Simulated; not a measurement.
# LaSi4, a composed functional: a self-consistent calculation at fixed positions

Program: an electronic-structure code (development build), plane waves with its own PAW datasets. The cell is a known structure type with other elements put in, at an estimated volume. It was generated, and needn't be a real material.

## Input

Lengths are in Å, energies in eV and positions fractional. Keys for the starting density, mixing and convergence are left out.

```yaml
crystal:
  lattice:
    - [0.0, 4.35214, 0.0]
    - [4.35214, 0.0, 0.0]
    - [2.17607, 2.17607, -5.250086]
  atoms:
    - { symbol: La, position: [0.0, 0.0, 0.0] }
    - { symbol: Si, position: [0.75, 0.25, 0.5] }
    - { symbol: Si, position: [0.25, 0.75, 0.5] }
    - { symbol: Si, position: [0.38299, 0.38299, 0.23402] }
    - { symbol: Si, position: [0.61701, 0.61701, 0.76598] }
kpoints:
  mp_grid: { grid: [3, 3, 2], shift: [0, 0, 0] }
magnetization:
  spin_polarized: false
scf:
  occupations: { method: fermi_dirac }
hamiltonian:
  pseudopotentials: { kind: paw }
  xc:
    exchange: hjs_pbesol
    correlation: pbesol
    exx: { coeff: 0.231, omega: 0.23 }
basis:
  ecutwfc: 420
```

## Result

The hybrid ran on the mesh above. Its free energy and density were then corrected to a 5×5×4 mesh, by adding the change that a PBEsol run showed between the two meshes.

- Free energy: -8691.3185 eV per cell, -1738.2637 eV per atom (its zero depends on the PAW datasets)
- Valence electrons: 27
- k-points at the start of the run: 8
- Spin: not polarised

Electrons near each atom are the smooth valence density's integral over a sphere (radii in Å: La 1.40, Si 1.40). The spheres may overlap, only waves up to 11 Å⁻¹ are summed, and the values aren't ionic charges.

| Atom | Electrons |
|---|---|
| La 1 | 8.16 |
| Si 2 | 3.23 |
| Si 3 | 3.23 |
| Si 4 | 3.39 |
| Si 5 | 3.39 |

Long-wave Fourier components of the smooth valence density, as its integral over the cell times exp(-iG·r), in electrons:

| h k l | d, Å | Re | Im |
|---|---|---|---|
| 0 0 1 | 5.250 | 2.80 | 0.00 |
| 0 1 0 | 4.021 | 3.01 | 0.00 |
| 0 1 1 | 4.021 | 3.01 | 0.00 |
| 1 0 0 | 4.021 | 3.01 | 0.00 |
| 1 0 1 | 4.021 | 3.01 | 0.00 |
| 1 1 1 | 3.077 | 4.11 | 0.00 |
| 1 -1 0 | 3.077 | 4.11 | 0.00 |
| 0 1 2 | 2.728 | 4.15 | 0.00 |
| 0 1 -1 | 2.728 | 4.17 | 0.00 |
| 1 0 2 | 2.728 | 4.15 | 0.00 |
| 1 0 -1 | 2.728 | 4.17 | 0.00 |
| 1 1 0 | 2.655 | 4.55 | 0.00 |
| 1 1 2 | 2.655 | 4.54 | 0.00 |
| 1 -1 1 | 2.655 | 4.55 | 0.00 |

This state isn't known to be the ground state.
